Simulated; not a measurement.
# Si2V6As2, BLYP: a self-consistent calculation at fixed positions

Program: an electronic-structure code (development build), plane waves with its own PAW datasets. The cell is a known structure type with other elements put in, at an estimated volume. It was generated, and needn't be a real material.

## Input

Lengths are in Å, energies in eV and positions fractional. Keys for the starting density, mixing and convergence are left out.

```yaml
crystal:
  lattice:
    - [3.216597, 0.0, 0.0]
    - [1.608299, -5.213602, 0.0]
    - [0.0, 0.0, -7.917066]
  atoms:
    - { symbol: Si, position: [0.5, 0.0, 0.0] }
    - { symbol: Si, position: [0.5, 0.0, 0.5] }
    - { symbol: V, position: [0.1283, 0.7434, 0.948] }
    - { symbol: V, position: [0.8717, 0.2566, 0.448] }
    - { symbol: V, position: [0.8717, 0.2566, 0.052] }
    - { symbol: V, position: [0.1283, 0.7434, 0.552] }
    - { symbol: As, position: [0.756, 0.488, 0.75] }
    - { symbol: As, position: [0.244, 0.512, 0.25] }
    - { symbol: V, position: [0.452, 0.096, 0.75] }
    - { symbol: V, position: [0.548, 0.904, 0.25] }
kpoints:
  mp_grid: { grid: [6, 4, 3], shift: [0.5, 0.5, 0.0] }
magnetization:
  spin_polarized: false
scf:
  occupations: { method: methfessel_paxton, width: 0.0122 }
  lower_state_search: "off"
hamiltonian:
  pseudopotentials: { kind: paw }
  xc: blyp
basis:
  ecutwfc: 420
```

## Result

- Free energy: -28520.5367 eV per cell, -2852.0537 eV per atom (its zero depends on the PAW datasets)
- Energy extrapolated to zero smearing: -28520.5365 eV per cell
- Valence electrons: 116
- k-points at the start of the run: 24
- Spin: not polarised

Electrons near each atom are the smooth valence density's integral over a sphere (radii in Å: Si 1.40, V 1.40, As 1.40). The spheres may overlap, only waves up to 11 Å⁻¹ are summed, and the values aren't ionic charges.

| Atom | Electrons |
|---|---|
| Si 1 | 5.56 |
| Si 2 | 5.56 |
| V 3 | 12.74 |
| V 4 | 12.74 |
| V 5 | 12.74 |
| V 6 | 12.74 |
| As 7 | 14.43 |
| As 8 | 14.43 |
| V 9 | 12.87 |
| V 10 | 12.87 |

Long-wave Fourier components of the smooth valence density, as its integral over the cell times exp(-iG·r), in electrons:

| h k l | d, Å | Re | Im |
|---|---|---|---|
| 0 1 0 | 5.214 | -3.65 | 0.00 |
| 0 1 1 | 4.354 | 0.26 | 0.00 |
| 0 1 -1 | 4.354 | -0.26 | 0.00 |
| 0 0 2 | 3.958 | -7.54 | 0.00 |
| 0 1 2 | 3.153 | 8.17 | 0.00 |
| 0 1 -2 | 3.153 | 8.17 | 0.00 |
| 1 0 0 | 3.074 | 5.55 | 0.00 |
| 1 1 0 | 3.074 | 5.55 | 0.00 |
| 1 0 1 | 2.865 | -7.22 | 0.00 |
| 1 0 -1 | 2.865 | 7.22 | 0.00 |
| 1 1 1 | 2.865 | 7.22 | 0.00 |
| 1 1 -1 | 2.865 | -7.22 | 0.00 |
| 0 2 0 | 2.607 | -4.82 | 0.00 |
| 0 2 1 | 2.476 | 11.5 | 0.00 |

This state isn't known to be the ground state.
